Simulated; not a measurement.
# LiPbSiS4, PBE: a self-consistent calculation at fixed positions

Program: an electronic-structure code (development build), plane waves with its own PAW datasets. The cell is a crystal's, with a point defect. It was generated, and needn't be a real material.

## Input

Lengths are in Å, energies in eV and positions fractional. Keys for the starting density, mixing and convergence are left out.

```yaml
crystal:
  lattice:
    - [-3.196885, 3.038417, 3.879307]
    - [3.222151, -3.257731, 4.083673]
    - [3.458252, 3.519097, -4.062561]
  atoms:
    - { symbol: Li, position: [0.758147, 0.252639, 0.486011] }
    - { symbol: Pb, position: [0.501886, 0.491805, 0.014113] }
    - { symbol: Si, position: [0.994331, 0.992073, 0.006809] }
    - { symbol: S, position: [0.359365, 0.341521, 0.366303] }
    - { symbol: S, position: [0.643347, 0.026716, 0.007197] }
    - { symbol: S, position: [0.948968, 0.970109, 0.61237] }
    - { symbol: S, position: [0.03249, 0.640756, 0.996954] }
kpoints:
  mp_grid: { grid: [4, 4, 4], shift: [0.0, 0.0, 0.0] }
magnetization:
  spin_polarized: false
scf:
  occupations: { method: fermi_dirac }
  lower_state_search: "off"
hamiltonian:
  pseudopotentials: { kind: paw }
  xc: pbe
basis:
  ecutwfc: 420
```

## Result

- Free energy: -16359.1817 eV per cell, -2337.0260 eV per atom (its zero depends on the PAW datasets)
- Energy extrapolated to zero smearing: -16359.1028 eV per cell
- Valence electrons: 45
- k-points at the start of the run: 36
- Spin: not polarised

Electrons near each atom are the smooth valence density's integral over a sphere (radii in Å: Li 1.40, Pb 1.40, Si 1.40, S 1.32). The spheres may overlap, only waves up to 11 Å⁻¹ are summed, and the values aren't ionic charges.

| Atom | Electrons |
|---|---|
| Li 1 | 2.84 |
| Pb 2 | 11.73 |
| Si 3 | 3.76 |
| S 4 | 5.27 |
| S 5 | 5.35 |
| S 6 | 5.18 |
| S 7 | 5.29 |

Long-wave Fourier components of the smooth valence density, as its integral over the cell times exp(-iG·r), in electrons:

| h k l | d, Å | Re | Im |
|---|---|---|---|
| 0 1 -1 | 5.193 | -4.64 | 1.21 |
| 0 1 0 | 5.133 | -4.71 | -2.97 |
| 1 0 -1 | 5.084 | -4.93 | -4.18 |
| 1 0 0 | 4.916 | -5.12 | 3.03 |
| 0 0 1 | 4.862 | 12.9 | -1.79 |
| 1 -1 0 | 4.492 | 11.8 | -0.33 |
| 1 1 -1 | 3.977 | 1.98 | 1.54 |
| 1 -1 -1 | 3.332 | 2.78 | 0.33 |
| 1 -1 1 | 3.267 | 1.96 | -1.38 |
| 1 1 -2 | 3.132 | 9.53 | 9.55 |
| 0 2 -1 | 3.046 | 9.90 | -6.91 |
| 1 1 0 | 3.027 | 9.36 | 8.87 |
| 2 0 -1 | 2.913 | 9.61 | -7.65 |
| 1 0 -2 | 2.880 | -7.25 | 6.06 |

This state isn't known to be the ground state.
